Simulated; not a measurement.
# Ga4Br4Te4, BLYP: a self-consistent calculation at fixed positions

Program: an electronic-structure code (development build), plane waves with its own PAW datasets. The cell is a known structure type with other elements put in, then strained and with its atoms displaced. It was generated, and needn't be a real material.

## Input

Lengths are in Å, energies in eV and positions fractional. Keys for the starting density, mixing and convergence are left out.

```yaml
crystal:
  lattice:
    - [5.759222, -0.129652, 0.090483]
    - [-0.320497, 14.716638, -0.089923]
    - [0.063116, -0.025374, 4.18014]
  atoms:
    - { symbol: Ga, position: [0.027351, 0.314638, 0.998357] }
    - { symbol: Ga, position: [0.980967, 0.683025, 0.006051] }
    - { symbol: Ga, position: [0.523135, 0.186161, 0.499143] }
    - { symbol: Ga, position: [0.477691, 0.81343, 0.502825] }
    - { symbol: Br, position: [0.264033, 0.429266, 0.004269] }
    - { symbol: Br, position: [0.735518, 0.572355, 0.000416] }
    - { symbol: Br, position: [0.76493, 0.071667, 0.490252] }
    - { symbol: Br, position: [0.229315, 0.927905, 0.49796] }
    - { symbol: Te, position: [0.245895, 0.156577, 0.989899] }
    - { symbol: Te, position: [0.751589, 0.842757, 0.004555] }
    - { symbol: Te, position: [0.744993, 0.347839, 0.503209] }
    - { symbol: Te, position: [0.257104, 0.656756, 0.48756] }
kpoints:
  mp_grid: { grid: [3, 2, 4], shift: [0.0, 0.0, 0.5] }
magnetization:
  spin_polarized: false
scf:
  occupations: { method: gaussian, width: 0.09 }
  lower_state_search: "off"
hamiltonian:
  pseudopotentials: { kind: paw }
  xc: blyp
basis:
  ecutwfc: 420
```

## Result

- Free energy: -54344.8203 eV per cell, -4528.7350 eV per atom (its zero depends on the PAW datasets)
- Energy extrapolated to zero smearing: -54344.8203 eV per cell
- Valence electrons: 144
- k-points at the start of the run: 12
- Spin: not polarised

Electrons near each atom are the smooth valence density's integral over a sphere (radii in Å: Ga 1.40, Br 1.40, Te 1.40). The spheres may overlap, only waves up to 11 Å⁻¹ are summed, and the values aren't ionic charges.

| Atom | Electrons |
|---|---|
| Ga 1 | 12.29 |
| Ga 2 | 12.32 |
| Ga 3 | 12.21 |
| Ga 4 | 12.22 |
| Br 5 | 6.27 |
| Br 6 | 6.28 |
| Br 7 | 6.16 |
| Br 8 | 6.15 |
| Te 9 | 14.16 |
| Te 10 | 14.16 |
| Te 11 | 14.17 |
| Te 12 | 14.21 |

Long-wave Fourier components of the smooth valence density, as its integral over the cell times exp(-iG·r), in electrons:

| h k l | d, Å | Re | Im |
|---|---|---|---|
| 0 1 0 | 14.705 | -0.70 | 0.30 |
| 0 2 0 | 7.353 | -39.4 | -0.06 |
| 1 0 0 | 5.753 | -0.32 | -0.50 |
| 1 -1 0 | 5.439 | -14.7 | 0.18 |
| 1 1 0 | 5.279 | -15.1 | -0.33 |
| 0 3 0 | 4.902 | 0.00 | -0.81 |
| 1 -2 0 | 4.631 | 27.1 | 1.01 |
| 1 2 0 | 4.437 | -25.2 | 0.75 |
| 0 0 1 | 4.178 | 0.01 | -0.89 |
| 0 1 -1 | 4.031 | -7.74 | -0.76 |
| 0 1 1 | 4.008 | -3.83 | 0.42 |
| 1 -3 0 | 3.815 | 35.7 | -1.16 |
| 0 4 0 | 3.676 | -37.1 | 0.78 |
| 1 3 0 | 3.653 | 36.8 | -0.05 |

This state isn't known to be the ground state.
